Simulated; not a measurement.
# Tl2S4, r2SCAN0: a self-consistent calculation at fixed positions

Program: an electronic-structure code (development build), plane waves with its own PAW datasets. The cell is a known structure type with other elements put in, at an estimated volume. It was generated, and needn't be a real material.

## Input

Lengths are in Å, energies in eV and positions fractional. Keys for the starting density, mixing and convergence are left out.

```yaml
crystal:
  lattice:
    - [0.0, 3.919175, 3.919175]
    - [3.919175, 0.0, 3.919175]
    - [3.919175, 3.919175, 0.0]
  atoms:
    - { symbol: Tl, position: [0.0, 0.0, 0.0] }
    - { symbol: Tl, position: [0.25, 0.25, 0.25] }
    - { symbol: S, position: [0.625, 0.625, 0.625] }
    - { symbol: S, position: [0.125, 0.625, 0.625] }
    - { symbol: S, position: [0.625, 0.625, 0.125] }
    - { symbol: S, position: [0.625, 0.125, 0.625] }
kpoints:
  mp_grid: { grid: [2, 2, 2], shift: [0, 0, 0] }
magnetization:
  spin_polarized: false
scf:
  occupations: { method: cold, width: 0.013 }
hamiltonian:
  pseudopotentials: { kind: paw }
  xc: r2scan0
basis:
  ecutwfc: 500
```

## Result

The hybrid ran on the mesh above. Its free energy and density were then corrected to a 4×4×4 mesh, by adding the change that an r2SCAN run showed between the two meshes.

- Free energy: -26530.2318 eV per cell, -4421.7053 eV per atom (its zero depends on the PAW datasets)
- Valence electrons: 50
- k-points at the start of the run: 3
- Spin: not polarised

Electrons near each atom are the smooth valence density's integral over a sphere (radii in Å: Tl 1.40, S 1.32). The spheres may overlap, only waves up to 11 Å⁻¹ are summed, and the values aren't ionic charges.

| Atom | Electrons |
|---|---|
| Tl 1 | 11.21 |
| Tl 2 | 11.21 |
| S 3 | 5.06 |
| S 4 | 5.06 |
| S 5 | 5.06 |
| S 6 | 5.06 |

Long-wave Fourier components of the smooth valence density, as its integral over the cell times exp(-iG·r), in electrons:

| h k l | d, Å | Re | Im |
|---|---|---|---|
| 0 0 1 | 4.526 | 3.71 | -3.71 |
| 0 1 0 | 4.526 | 3.71 | -3.71 |
| 1 0 0 | 4.526 | 3.71 | -3.71 |
| 1 1 1 | 4.526 | 3.71 | 3.71 |
| 0 1 -1 | 2.771 | 12.4 | 0.00 |
| 1 0 -1 | 2.771 | 12.4 | 0.00 |
| 1 1 2 | 2.771 | 12.4 | 0.00 |
| 1 2 1 | 2.771 | 12.4 | 0.00 |
| 1 -1 0 | 2.771 | 12.4 | 0.00 |
| 2 1 1 | 2.771 | 12.4 | 0.00 |
| 0 1 2 | 2.363 | 7.31 | 7.31 |
| 0 2 1 | 2.363 | 7.31 | 7.31 |
| 1 0 2 | 2.363 | 7.31 | 7.31 |
| 1 1 -1 | 2.363 | 7.31 | -7.31 |

This state isn't known to be the ground state.
